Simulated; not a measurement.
# O3PdSr2, PBE0: a self-consistent calculation at fixed positions

Program: an electronic-structure code (development build), plane waves with its own PAW datasets. The cell matches entry 1531926 of the Crystallography Open Database, at 0.971 times its volume per atom.

## Input

Lengths are in Å, energies in eV and positions fractional. Keys for the starting density, mixing and convergence are left out.

```yaml
crystal:
  lattice:
    - [0.0, 3.504379, 0.0]
    - [3.946016, 0.0, 0.0]
    - [1.973008, 1.752189, -6.36066]
  atoms:
    - { symbol: O, position: [0.0, 0.5, 0.0] }
    - { symbol: Pd, position: [0.0, 0.0, 0.0], spin: 1.0 }
    - { symbol: O, position: [0.161, 0.161, 0.678] }
    - { symbol: O, position: [0.839, 0.839, 0.322] }
    - { symbol: Sr, position: [0.353, 0.353, 0.294] }
    - { symbol: Sr, position: [0.647, 0.647, 0.706] }
kpoints:
  mp_grid: { grid: [3, 3, 2], shift: [0, 0, 0] }
magnetization:
  spin_polarized: true
scf:
  occupations: { method: fermi_dirac, width: 0.0337 }
hamiltonian:
  pseudopotentials: { kind: paw }
  xc: pbe0
basis:
  ecutwfc: 420
```

## Result

The hybrid ran on the mesh above. Its free energy and density were then corrected to a 5×5×3 mesh, by adding the change that a PBE run showed between the two meshes.

- Free energy: -15774.9652 eV per cell, -2629.1609 eV per atom (its zero depends on the PAW datasets)
- Valence electrons: 56
- k-points at the start of the run: 10
- Spin: collinear, with every site's spin moment under 0.01 μB

Electrons near each atom are the smooth valence density's integral over a sphere (radii in Å: O 0.95, Pd 1.40, Sr 1.40). The spheres may overlap, only waves up to 11 Å⁻¹ are summed, and the values aren't ionic charges.

| Atom | Electrons |
|---|---|
| O 1 | 5.79 |
| Pd 2 | 17.73 |
| O 3 | 5.68 |
| O 4 | 5.68 |
| Sr 5 | 8.12 |
| Sr 6 | 8.12 |

Long-wave Fourier components of the smooth valence density, as its integral over the cell times exp(-iG·r), in electrons:

| h k l | d, Å | Re | Im |
|---|---|---|---|
| 0 0 1 | 6.361 | 12.4 | 0.00 |
| 0 1 0 | 3.769 | 6.67 | 0.00 |
| 0 1 1 | 3.769 | 6.67 | 0.00 |
| 1 0 0 | 3.378 | 16.1 | 0.00 |
| 1 0 1 | 3.378 | 16.1 | 0.00 |
| 0 0 2 | 3.180 | 2.41 | 0.00 |
| 0 1 2 | 2.889 | 6.26 | 0.00 |
| 0 1 -1 | 2.889 | 6.26 | 0.00 |
| 1 0 2 | 2.701 | 13.9 | 0.00 |
| 1 0 -1 | 2.701 | 13.9 | 0.00 |
| 1 1 1 | 2.620 | 22.2 | 0.00 |
| 1 -1 0 | 2.620 | 22.2 | 0.00 |
| 1 1 0 | 2.423 | 0.35 | 0.00 |
| 1 1 2 | 2.423 | 0.35 | 0.00 |

This state isn't known to be the ground state.
